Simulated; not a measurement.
# Tb2Pb2S8Bi2, PBEsol: a self-consistent calculation at fixed positions

Program: an electronic-structure code (development build), plane waves with its own PAW datasets. The cell is a known structure type with other elements put in, at an estimated volume. It was generated, and needn't be a real material.

## Input

Lengths are in Å, energies in eV and positions fractional. Keys for the starting density, mixing and convergence are left out.

```yaml
crystal:
  lattice:
    - [6.654876, 0.0, 0.0]
    - [0.0, 6.83382, 0.0]
    - [-2.739194, 0.0, 8.434373]
  atoms:
    - { symbol: Tb, position: [0.22959, 0.13737, 0.55137] }
    - { symbol: Tb, position: [0.77041, 0.63737, 0.44863] }
    - { symbol: Pb, position: [0.2207, 0.6024, 0.32269] }
    - { symbol: Pb, position: [0.7793, 0.1024, 0.67731] }
    - { symbol: S, position: [0.0145, 0.872, 0.2949] }
    - { symbol: S, position: [0.9855, 0.372, 0.7051] }
    - { symbol: S, position: [0.0279, 0.8633, 0.7226] }
    - { symbol: S, position: [0.9721, 0.3633, 0.2774] }
    - { symbol: S, position: [0.5793, 0.101, 0.8377] }
    - { symbol: S, position: [0.4207, 0.601, 0.1623] }
    - { symbol: S, position: [0.5685, 0.0412, 0.4259] }
    - { symbol: S, position: [0.4315, 0.5412, 0.5741] }
    - { symbol: Bi, position: [0.2665, 0.117, 0.0638] }
    - { symbol: Bi, position: [0.7335, 0.617, 0.9362] }
kpoints:
  mp_grid: { grid: [3, 3, 2], shift: [0.5, 0.0, 0.0] }
magnetization:
  spin_polarized: false
scf:
  occupations: { method: cold, width: 0.1979 }
  lower_state_search: "off"
hamiltonian:
  pseudopotentials: { kind: paw }
  xc: pbesol
basis:
  ecutwfc: 420
```

## Result

- Free energy: -74738.8047 eV per cell, -5338.4861 eV per atom (its zero depends on the PAW datasets)
- Energy extrapolated to zero smearing: -74738.5939 eV per cell
- Valence electrons: 144
- k-points at the start of the run: 8
- Spin: not polarised

Electrons near each atom are the smooth valence density's integral over a sphere (radii in Å: Tb 1.40, Pb 1.40, S 1.32, Bi 1.40). The spheres may overlap, only waves up to 11 Å⁻¹ are summed, and the values aren't ionic charges.

| Atom | Electrons |
|---|---|
| Tb 1 | 16.78 |
| Tb 2 | 16.78 |
| Pb 3 | 12.74 |
| Pb 4 | 12.74 |
| S 5 | 5.40 |
| S 6 | 5.40 |
| S 7 | 5.38 |
| S 8 | 5.38 |
| S 9 | 5.37 |
| S 10 | 5.37 |
| S 11 | 5.40 |
| S 12 | 5.40 |
| Bi 13 | 12.49 |
| Bi 14 | 12.49 |

Long-wave Fourier components of the smooth valence density, as its integral over the cell times exp(-iG·r), in electrons:

| h k l | d, Å | Re | Im |
|---|---|---|---|
| 0 0 1 | 8.434 | -28.3 | 0.00 |
| 1 0 0 | 6.329 | 7.84 | 0.00 |
| 1 0 -1 | 6.036 | 12.0 | 0.00 |
| 0 1 1 | 5.310 | 16.4 | 17.6 |
| 0 1 -1 | 5.310 | -16.4 | -17.6 |
| 1 1 0 | 4.644 | -19.8 | -13.8 |
| 1 -1 0 | 4.644 | 19.8 | -13.8 |
| 1 1 -1 | 4.524 | 2.38 | -6.80 |
| 1 -1 -1 | 4.524 | -2.38 | -6.80 |
| 1 0 1 | 4.446 | -25.9 | 0.00 |
| 0 0 2 | 4.217 | 12.2 | 0.00 |
| 1 0 -2 | 4.151 | 6.71 | 0.00 |
| 1 1 1 | 3.727 | 3.38 | -1.58 |
| 1 -1 1 | 3.727 | -3.38 | -1.58 |

This state isn't known to be the ground state.
